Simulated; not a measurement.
# MgCl2O2H4, PBEsol: a self-consistent calculation at fixed positions

Program: an electronic-structure code (development build), plane waves with its own PAW datasets. The cell is a slab in vacuum. It was generated, and needn't be a real material.

## Input

Lengths are in Å, energies in eV and positions fractional. Keys for the starting density, mixing and convergence are left out.

```yaml
crystal:
  lattice:
    - [5.627421, 0.0, 0.0]
    - [-0.836501, -6.503649, 0.0]
    - [0.0, 0.0, 20.60458279]
  atoms:
    - { symbol: Mg, position: [0.023841, 0.80098, 0.56270574] }
    - { symbol: Cl, position: [0.246288, 0.113958, 0.51076864] }
    - { symbol: Cl, position: [0.748797, 0.718284, 0.45074079] }
    - { symbol: O, position: [0.7589, 0.210781, 0.43729426] }
    - { symbol: O, position: [0.244043, 0.620898, 0.52154067] }
    - { symbol: H, position: [0.768534, 0.352721, 0.43812839] }
    - { symbol: H, position: [0.576711, 0.193945, 0.45874023] }
    - { symbol: H, position: [0.271018, 0.469999, 0.52002974] }
    - { symbol: H, position: [0.396518, 0.654251, 0.49734925] }
kpoints:
  mp_grid: { grid: [3, 3, 1], shift: [0.5, 0.5, 0.0] }
magnetization:
  spin_polarized: false
scf:
  occupations: { method: fermi_dirac }
hamiltonian:
  pseudopotentials: { kind: paw }
  xc: pbesol
basis:
  ecutwfc: 420
```

## Result

- Free energy: -5220.1804 eV per cell, -580.0200 eV per atom (its zero depends on the PAW datasets)
- Energy extrapolated to zero smearing: -5220.1624 eV per cell
- Valence electrons: 40
- k-points at the start of the run: 5
- Spin: not polarised

Electrons near each atom are the smooth valence density's integral over a sphere (radii in Å: Mg 1.40, Cl 1.28, O 0.95, H 0.66). The spheres may overlap, only waves up to 11 Å⁻¹ are summed, and the values aren't ionic charges.

| Atom | Electrons |
|---|---|
| Mg 1 | 8.77 |
| Cl 2 | 6.15 |
| Cl 3 | 6.09 |
| O 4 | 5.86 |
| O 5 | 5.95 |
| H 6 | 1.18 |
| H 7 | 0.77 |
| H 8 | 0.91 |
| H 9 | 0.97 |

Long-wave Fourier components of the smooth valence density, as its integral over the cell times exp(-iG·r), in electrons:

| h k l | d, Å | Re | Im |
|---|---|---|---|
| 0 0 1 | 20.605 | -37.9 | -0.19 |
| 0 0 2 | 10.302 | 32.0 | 0.17 |
| 0 0 3 | 6.868 | -23.4 | 0.21 |
| 0 1 0 | 6.504 | 2.12 | 7.54 |
| 0 1 1 | 6.202 | -5.90 | -6.50 |
| 0 1 -1 | 6.202 | 2.15 | -7.70 |
| 1 0 0 | 5.581 | 7.64 | -1.30 |
| 0 1 2 | 5.500 | 8.53 | 4.81 |
| 0 1 -2 | 5.500 | -6.13 | 6.92 |
| 1 0 1 | 5.387 | -0.91 | 4.99 |
| 1 0 -1 | 5.387 | -13.1 | -1.23 |
| 0 0 4 | 5.151 | 14.0 | -0.93 |
| 1 0 2 | 4.907 | -5.97 | -9.14 |
| 1 0 -2 | 4.907 | 16.4 | 2.21 |

This state isn't known to be the ground state.
